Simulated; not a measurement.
# W4Na2, r2SCAN with spin-orbit coupling: a self-consistent calculation at fixed positions

Program: an electronic-structure code (development build), plane waves with its own PAW datasets. The cell is a known structure type with other elements put in, then strained and with its atoms displaced. It was generated, and needn't be a real material.

## Input

Lengths are in Å, energies in eV and positions fractional. Keys for the starting density, mixing and convergence are left out.

```yaml
crystal:
  lattice:
    - [-0.005554, 3.58365, 3.629741]
    - [3.66379, -0.009774, 3.633961]
    - [3.689492, 3.613572, -0.035476]
  atoms:
    - { symbol: W, position: [0.497807, 0.486353, 0.518695] }
    - { symbol: W, position: [0.991793, 0.515312, 0.486247] }
    - { symbol: W, position: [0.506761, 0.506821, 0.985816] }
    - { symbol: W, position: [0.507195, 0.005969, 0.500508] }
    - { symbol: Na, position: [0.119292, 0.131131, 0.118072] }
    - { symbol: Na, position: [0.868661, 0.87574, 0.875886] }
kpoints:
  mp_grid: { grid: [4, 4, 4], shift: [0.0, 0.0, 0.5] }
magnetization:
  noncollinear: true
  spin_orbit: true
scf:
  occupations: { method: fermi_dirac }
hamiltonian:
  pseudopotentials: { kind: paw_fr }
  xc: r2scan
basis:
  ecutwfc: 500
```

## Result

- Free energy: -44461.1050 eV per cell, -7410.1842 eV per atom (its zero depends on the PAW datasets)
- Energy extrapolated to zero smearing: -44461.0381 eV per cell
- Valence electrons: 74
- k-points at the start of the run: 32
- Spin: spinor wavefunctions, with every site's spin moment under 0.01 μB

Electrons near each atom are the smooth valence density's integral over a sphere (radii in Å: W 1.40, Na 1.40). The spheres may overlap, only waves up to 11 Å⁻¹ are summed, and the values aren't ionic charges.

| Atom | Electrons |
|---|---|
| W 1 | 13.01 |
| W 2 | 12.99 |
| W 3 | 12.95 |
| W 4 | 12.99 |
| Na 5 | 8.72 |
| Na 6 | 8.73 |

Long-wave Fourier components of the smooth valence density, as its integral over the cell times exp(-iG·r), in electrons:

| h k l | d, Å | Re | Im |
|---|---|---|---|
| 0 0 1 | 4.242 | -9.00 | 1.47 |
| 0 1 0 | 4.203 | -9.29 | -0.08 |
| 1 0 0 | 4.196 | -9.20 | 1.67 |
| 1 1 1 | 4.188 | 9.18 | -0.60 |
| 0 1 1 | 3.679 | 0.14 | -0.44 |
| 1 1 0 | 3.649 | -0.32 | 1.29 |
| 1 0 1 | 3.603 | 0.36 | -3.04 |
| 1 0 -1 | 2.602 | 12.7 | 1.77 |
| 1 1 2 | 2.581 | -12.6 | -1.10 |
| 1 2 1 | 2.580 | -12.7 | 0.05 |
| 0 1 -1 | 2.578 | 12.4 | 0.65 |
| 1 -1 0 | 2.567 | 12.6 | -0.55 |
| 2 1 1 | 2.550 | -12.5 | 0.64 |
| 0 1 2 | 2.224 | -17.2 | -0.67 |

This state isn't known to be the ground state.
